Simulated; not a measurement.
# Cl4Bi2Ag2S2, a composed functional: a self-consistent calculation at fixed positions

Program: an electronic-structure code (development build), plane waves with its own PAW datasets. The cell is strained, with displaced atoms. It was generated, and needn't be a real material.

## Input

Lengths are in Å, energies in eV and positions fractional. Keys for the starting density, mixing and convergence are left out.

```yaml
crystal:
  lattice:
    - [3.922608, 0.05274, 0.021612]
    - [1.870247, -7.068268, 0.232575]
    - [-0.048024, 0.285428, -8.828407]
  atoms:
    - { symbol: Cl, position: [0.328856, 0.318663, 0.4394] }
    - { symbol: Cl, position: [0.677666, 0.674082, 0.946819] }
    - { symbol: Cl, position: [0.653996, 0.678277, 0.559437] }
    - { symbol: Cl, position: [0.317894, 0.310721, 0.057134] }
    - { symbol: Bi, position: [0.251522, 0.423396, 0.746513] }
    - { symbol: Bi, position: [0.718057, 0.567258, 0.230834] }
    - { symbol: Ag, position: [0.969982, 0.004428, 0.523243] }
    - { symbol: Ag, position: [0.988047, 0.001401, 0.012563] }
    - { symbol: S, position: [0.900268, 0.175381, 0.753704] }
    - { symbol: S, position: [0.079802, 0.830599, 0.244962] }
kpoints:
  mp_grid: { grid: [5, 3, 2], shift: [0.5, 0.5, 0.0] }
magnetization:
  spin_polarized: false
scf:
  occupations: { method: methfessel_paxton, width: 0.0411 }
  lower_state_search: "off"
hamiltonian:
  pseudopotentials: { kind: paw }
  xc: { exchange: { rpw86: 0.38, slater: 0.62 }, correlation: lda }
basis:
  ecutwfc: 420
```

## Result

- Free energy: -45714.1857 eV per cell, -4571.4186 eV per atom (its zero depends on the PAW datasets)
- Energy extrapolated to zero smearing: -45714.1857 eV per cell
- Valence electrons: 108
- k-points at the start of the run: 16
- Spin: not polarised

Electrons near each atom are the smooth valence density's integral over a sphere (radii in Å: Cl 1.28, Bi 1.40, Ag 1.40, S 1.32). The spheres may overlap, only waves up to 11 Å⁻¹ are summed, and the values aren't ionic charges.

| Atom | Electrons |
|---|---|
| Cl 1 | 6.17 |
| Cl 2 | 6.20 |
| Cl 3 | 6.16 |
| Cl 4 | 6.19 |
| Bi 5 | 12.61 |
| Bi 6 | 12.59 |
| Ag 7 | 17.99 |
| Ag 8 | 17.92 |
| S 9 | 5.42 |
| S 10 | 5.30 |

Long-wave Fourier components of the smooth valence density, as its integral over the cell times exp(-iG·r), in electrons:

| h k l | d, Å | Re | Im |
|---|---|---|---|
| 0 0 1 | 8.815 | 1.83 | 1.09 |
| 0 1 0 | 7.082 | 6.12 | -1.69 |
| 0 1 -1 | 5.701 | -12.2 | -0.12 |
| 0 1 1 | 5.357 | 10.4 | 1.92 |
| 0 0 2 | 4.407 | 16.4 | -10.1 |
| 0 1 -2 | 3.854 | 34.9 | 4.42 |
| 1 0 0 | 3.806 | 24.2 | 3.69 |
| 1 1 0 | 3.753 | 17.7 | 2.05 |
| 0 1 2 | 3.639 | 36.7 | -4.02 |
| 0 2 0 | 3.541 | 24.4 | -0.87 |
| 1 0 1 | 3.501 | 9.67 | 2.14 |
| 1 1 -1 | 3.490 | 8.36 | -1.85 |
| 1 0 -1 | 3.487 | -7.70 | -2.36 |
| 1 1 1 | 3.418 | -9.33 | -3.14 |

This state isn't known to be the ground state.
